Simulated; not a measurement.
# Sb2Na2Ti2O, BLYP: a self-consistent calculation at fixed positions

Program: an electronic-structure code (development build), plane waves with its own PAW datasets. The cell is strained, with displaced atoms. It was generated, and needn't be a real material.

## Input

Lengths are in Å, energies in eV and positions fractional. Keys for the starting density, mixing and convergence are left out.

```yaml
crystal:
  lattice:
    - [-0.086569, 4.059528, 0.038061]
    - [4.063041, -0.086569, 0.033399]
    - [1.92165, 1.910597, -8.30575]
  atoms:
    - { symbol: Sb, position: [0.118403, 0.110582, 0.755516] }
    - { symbol: Sb, position: [0.867409, 0.872097, 0.245687] }
    - { symbol: Na, position: [0.325172, 0.301968, 0.365349] }
    - { symbol: Na, position: [0.678025, 0.701724, 0.640134] }
    - { symbol: Ti, position: [0.512242, 0.008799, 0.982297] }
    - { symbol: Ti, position: [0.984468, 0.480312, 0.998712] }
    - { symbol: O, position: [0.505612, 0.510756, 0.00286] }
kpoints:
  mp_grid: { grid: [5, 5, 2], shift: [0.5, 0.5, 0.0] }
magnetization:
  spin_polarized: false
scf:
  occupations: { method: cold, width: 0.0833 }
  lower_state_search: "off"
hamiltonian:
  pseudopotentials: { kind: paw }
  xc: blyp
basis:
  ecutwfc: 420
```

## Result

- Free energy: -21567.3972 eV per cell, -3081.0567 eV per atom (its zero depends on the PAW datasets)
- Energy extrapolated to zero smearing: -21567.3954 eV per cell
- Valence electrons: 78
- k-points at the start of the run: 26
- Spin: not polarised

Electrons near each atom are the smooth valence density's integral over a sphere (radii in Å: Sb 1.40, Na 1.40, Ti 1.40, O 0.95). The spheres may overlap, only waves up to 11 Å⁻¹ are summed, and the values aren't ionic charges.

| Atom | Electrons |
|---|---|
| Sb 1 | 13.40 |
| Sb 2 | 13.31 |
| Na 3 | 8.33 |
| Na 4 | 8.35 |
| Ti 5 | 11.21 |
| Ti 6 | 11.23 |
| O 7 | 5.78 |

Long-wave Fourier components of the smooth valence density, as its integral over the cell times exp(-iG·r), in electrons:

| h k l | d, Å | Re | Im |
|---|---|---|---|
| 0 0 1 | 8.339 | 17.7 | 1.39 |
| 0 0 2 | 4.170 | -1.84 | 2.21 |
| 0 1 0 | 3.960 | 6.47 | -0.35 |
| 1 0 0 | 3.959 | 3.79 | 2.47 |
| 0 1 1 | 3.929 | 2.69 | 0.77 |
| 1 0 1 | 3.924 | 5.09 | 1.73 |
| 1 0 -1 | 3.307 | -4.47 | 1.73 |
| 0 1 -1 | 3.305 | -4.69 | -2.69 |
| 0 1 2 | 3.253 | -4.24 | -0.54 |
| 1 0 2 | 3.248 | -4.09 | -0.93 |
| 1 -1 0 | 2.933 | 20.6 | 0.35 |
| 1 1 1 | 2.810 | 20.3 | -0.85 |
| 0 0 3 | 2.780 | 27.1 | 1.65 |
| 1 -1 -1 | 2.768 | -16.4 | 1.24 |

This state isn't known to be the ground state.
